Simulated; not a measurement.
# NS2Cl6Sb, LDA: a self-consistent calculation at fixed positions

Program: an electronic-structure code (development build), plane waves with its own PAW datasets. The cell is strained, with displaced atoms. It was generated, and needn't be a real material.

## Input

Lengths are in Å, energies in eV and positions fractional. Keys for the starting density, mixing and convergence are left out.

```yaml
crystal:
  lattice:
    - [-0.093396, -0.102802, 6.902403]
    - [4.566114, -4.066541, 3.447768]
    - [4.594656, 3.990929, -3.57061]
  atoms:
    - { symbol: "N", position: [0.997871, 0.496267, 0.478464] }
    - { symbol: S, position: [0.169403, 0.328047, 0.685464] }
    - { symbol: S, position: [0.827881, 0.684848, 0.321685] }
    - { symbol: Cl, position: [0.316407, 0.692755, 0.304507] }
    - { symbol: Cl, position: [0.677965, 0.304946, 0.701392] }
    - { symbol: Sb, position: [0.980178, 0.024343, 0.999772] }
    - { symbol: Cl, position: [0.235724, 0.179819, 0.177571] }
    - { symbol: Cl, position: [0.236795, 0.811935, 0.821474] }
    - { symbol: Cl, position: [0.782926, 0.1532, 0.172811] }
    - { symbol: Cl, position: [0.758631, 0.823496, 0.8314] }
kpoints:
  mp_grid: { grid: [4, 3, 3], shift: [0.5, 0.0, 0.0] }
magnetization:
  spin_polarized: false
scf:
  occupations: { method: fermi_dirac }
  lower_state_search: "off"
hamiltonian:
  pseudopotentials: { kind: paw }
  xc: lda
basis:
  ecutwfc: 420
```

## Result

- Free energy: -14714.5358 eV per cell, -1471.4536 eV per atom (its zero depends on the PAW datasets)
- Energy extrapolated to zero smearing: -14714.5356 eV per cell
- Valence electrons: 74
- k-points at the start of the run: 18
- Spin: not polarised

Electrons near each atom are the smooth valence density's integral over a sphere (radii in Å: N 1.02, S 1.32, Cl 1.28, Sb 1.40). The spheres may overlap, only waves up to 11 Å⁻¹ are summed, and the values aren't ionic charges.

| Atom | Electrons |
|---|---|
| N 1 | 5.61 |
| S 2 | 5.80 |
| S 3 | 6.22 |
| Cl 4 | 6.14 |
| Cl 5 | 6.22 |
| Sb 6 | 13.66 |
| Cl 7 | 6.25 |
| Cl 8 | 6.14 |
| Cl 9 | 6.40 |
| Cl 10 | 6.21 |

Long-wave Fourier components of the smooth valence density, as its integral over the cell times exp(-iG·r), in electrons:

| h k l | d, Å | Re | Im |
|---|---|---|---|
| 0 1 0 | 6.055 | 10.6 | -1.18 |
| 0 0 1 | 5.954 | 11.3 | -0.36 |
| 1 0 -1 | 5.584 | 11.5 | 3.40 |
| 1 1 0 | 5.439 | 11.1 | 0.45 |
| 1 1 -1 | 5.289 | 18.7 | -0.77 |
| 1 0 0 | 5.135 | 17.9 | 1.25 |
| 0 1 1 | 4.579 | 21.5 | -2.08 |
| 0 1 -1 | 3.976 | 20.9 | -1.16 |
| 1 0 -2 | 3.478 | 12.6 | 1.59 |
| 1 -1 -1 | 3.472 | 11.1 | 4.07 |
| 2 1 -1 | 3.449 | 10.9 | 0.92 |
| 1 2 0 | 3.445 | 12.5 | -0.78 |
| 1 1 1 | 3.366 | 11.5 | 0.70 |
| 1 2 -1 | 3.262 | 3.13 | -1.19 |

This state isn't known to be the ground state.
